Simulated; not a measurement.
# Cu2Ba2Te6Y2, r2SCAN: a self-consistent calculation at fixed positions

Program: an electronic-structure code (development build), plane waves with its own PAW datasets. The cell is strained, with displaced atoms. It was generated, and needn't be a real material.

## Input

Lengths are in Å, energies in eV and positions fractional. Keys for the starting density, mixing and convergence are left out.

```yaml
crystal:
  lattice:
    - [4.281102, 0.050405, -0.031804]
    - [2.056338, -7.159566, -0.085911]
    - [0.081565, -0.107466, -11.115279]
  atoms:
    - { symbol: Cu, position: [0.455202, 0.087001, 0.744387] }
    - { symbol: Cu, position: [0.497744, 0.939845, 0.252447] }
    - { symbol: Ba, position: [0.766597, 0.502967, 0.766607] }
    - { symbol: Ba, position: [0.256092, 0.502673, 0.259678] }
    - { symbol: Te, position: [0.354, 0.272918, 0.942104] }
    - { symbol: Te, position: [0.645191, 0.757155, 0.444602] }
    - { symbol: Te, position: [0.709218, 0.701442, 0.064275] }
    - { symbol: Te, position: [0.352872, 0.246844, 0.539085] }
    - { symbol: "Y", position: [0.028953, 0.997049, 0.01781] }
    - { symbol: "Y", position: [0.050279, 0.987829, 0.500271] }
    - { symbol: Te, position: [0.068017, 0.844799, 0.762122] }
    - { symbol: Te, position: [0.913856, 0.117671, 0.239568] }
kpoints:
  mp_grid: { grid: [4, 3, 2], shift: [0.0, 0.0, 0.0] }
magnetization:
  spin_polarized: false
scf:
  occupations: { method: fermi_dirac }
  lower_state_search: "off"
hamiltonian:
  pseudopotentials: { kind: paw }
  xc: r2scan
basis:
  ecutwfc: 500
```

## Result

- Free energy: -74894.8088 eV per cell, -6241.2341 eV per atom (its zero depends on the PAW datasets)
- Energy extrapolated to zero smearing: -74894.8072 eV per cell
- Valence electrons: 176
- k-points at the start of the run: 14
- Spin: not polarised

Electrons near each atom are the smooth valence density's integral over a sphere (radii in Å: Cu 1.40, Ba 1.40, Te 1.40, Y 1.40). The spheres may overlap, only waves up to 11 Å⁻¹ are summed, and the values aren't ionic charges.

| Atom | Electrons |
|---|---|
| Cu 1 | 18.49 |
| Cu 2 | 18.73 |
| Ba 3 | 7.39 |
| Ba 4 | 7.36 |
| Te 5 | 14.33 |
| Te 6 | 14.43 |
| Te 7 | 14.29 |
| Te 8 | 14.38 |
| Y 9 | 8.96 |
| Y 10 | 9.05 |
| Te 11 | 14.31 |
| Te 12 | 14.49 |

Long-wave Fourier components of the smooth valence density, as the integral over the cell of the density times exp(-iG·r), in electrons:

| h k l | d, Å | Re | Im |
|---|---|---|---|
| 0 0 1 | 11.113 | 0.69 | -3.21 |
| 0 1 0 | 7.182 | 48.1 | 0.17 |
| 0 1 1 | 6.087 | 6.70 | -4.18 |
| 0 1 -1 | 5.979 | -19.5 | 3.68 |
| 0 0 2 | 5.556 | -16.7 | 1.46 |
| 0 1 2 | 4.437 | -23.4 | -3.82 |
| 0 1 -2 | 4.354 | -22.4 | 1.17 |
| 1 0 0 | 4.128 | -21.8 | -5.13 |
| 1 1 0 | 4.075 | -33.3 | 1.33 |
| 1 0 1 | 3.881 | 24.4 | 4.56 |
| 1 0 -1 | 3.859 | -11.2 | 3.38 |
| 1 1 1 | 3.851 | -14.4 | -0.11 |
| 1 1 -1 | 3.802 | 21.6 | 3.47 |
| 0 0 3 | 3.704 | -8.21 | -4.59 |

This state isn't known to be the ground state.
